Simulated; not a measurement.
# Ni2O4, PBE: a self-consistent calculation at fixed positions

Program: an electronic-structure code (development build), plane waves with its own PAW datasets. The cell is a known structure type with other elements put in, at an estimated volume. It was generated, and needn't be a real material.

## Input

Lengths are in Å, energies in eV and positions fractional. Keys for the starting density, mixing and convergence are left out.

```yaml
crystal:
  lattice:
    - [4.262216, 0.0, 0.0]
    - [0.0, 4.262216, 0.0]
    - [0.0, 0.0, 2.980704]
  atoms:
    - { symbol: Ni, position: [0.0, 0.0, 0.0] }
    - { symbol: Ni, position: [0.5, 0.5, 0.5] }
    - { symbol: O, position: [0.3077, 0.3077, 0.0] }
    - { symbol: O, position: [0.1923, 0.8077, 0.5] }
    - { symbol: O, position: [0.6923, 0.6923, 0.0] }
    - { symbol: O, position: [0.8077, 0.1923, 0.5] }
kpoints:
  mp_grid: { grid: [4, 4, 6], shift: [0.5, 0.5, 0.5] }
magnetization:
  spin_polarized: false
scf:
  occupations: { method: fermi_dirac }
  lower_state_search: "off"
hamiltonian:
  pseudopotentials: { kind: paw }
  xc: pbe
basis:
  ecutwfc: 420
```

## Result

- Free energy: -13942.7166 eV per cell, -2323.7861 eV per atom (its zero depends on the PAW datasets)
- Energy extrapolated to zero smearing: -13942.6149 eV per cell
- Valence electrons: 60
- k-points at the start of the run: 9
- Spin: not polarised

Electrons near each atom are the smooth valence density's integral over a sphere (radii in Å: Ni 1.38, O 0.95). The spheres may overlap, only waves up to 11 Å⁻¹ are summed, and the values aren't ionic charges.

| Atom | Electrons |
|---|---|
| Ni 1 | 18.93 |
| Ni 2 | 18.93 |
| O 3 | 5.61 |
| O 4 | 5.61 |
| O 5 | 5.61 |
| O 6 | 5.61 |

Long-wave Fourier components of the smooth valence density, as the integral over the cell of the density times exp(-iG·r), in electrons:

| h k l | d, Å | Re | Im |
|---|---|---|---|
| 1 1 0 | 3.014 | 28.8 | 0.00 |
| 1 -1 0 | 3.014 | 28.8 | 0.00 |
| 0 1 1 | 2.443 | 18.7 | 0.00 |
| 0 1 -1 | 2.443 | 18.7 | 0.00 |
| 1 0 1 | 2.443 | 18.7 | 0.00 |
| 1 0 -1 | 2.443 | 18.7 | 0.00 |
| 0 2 0 | 2.131 | 12.3 | 0.00 |
| 2 0 0 | 2.131 | 12.3 | 0.00 |
| 1 1 1 | 2.119 | -11.2 | 0.00 |
| 1 1 -1 | 2.119 | -11.2 | 0.00 |
| 1 -1 1 | 2.119 | 11.2 | 0.00 |
| 1 -1 -1 | 2.119 | 11.2 | 0.00 |
| 1 2 0 | 1.906 | 6.93 | 0.00 |
| 1 -2 0 | 1.906 | -6.93 | 0.00 |

This state isn't known to be the ground state. Spin polarisation was switched off, and a magnetic state may lie much lower.
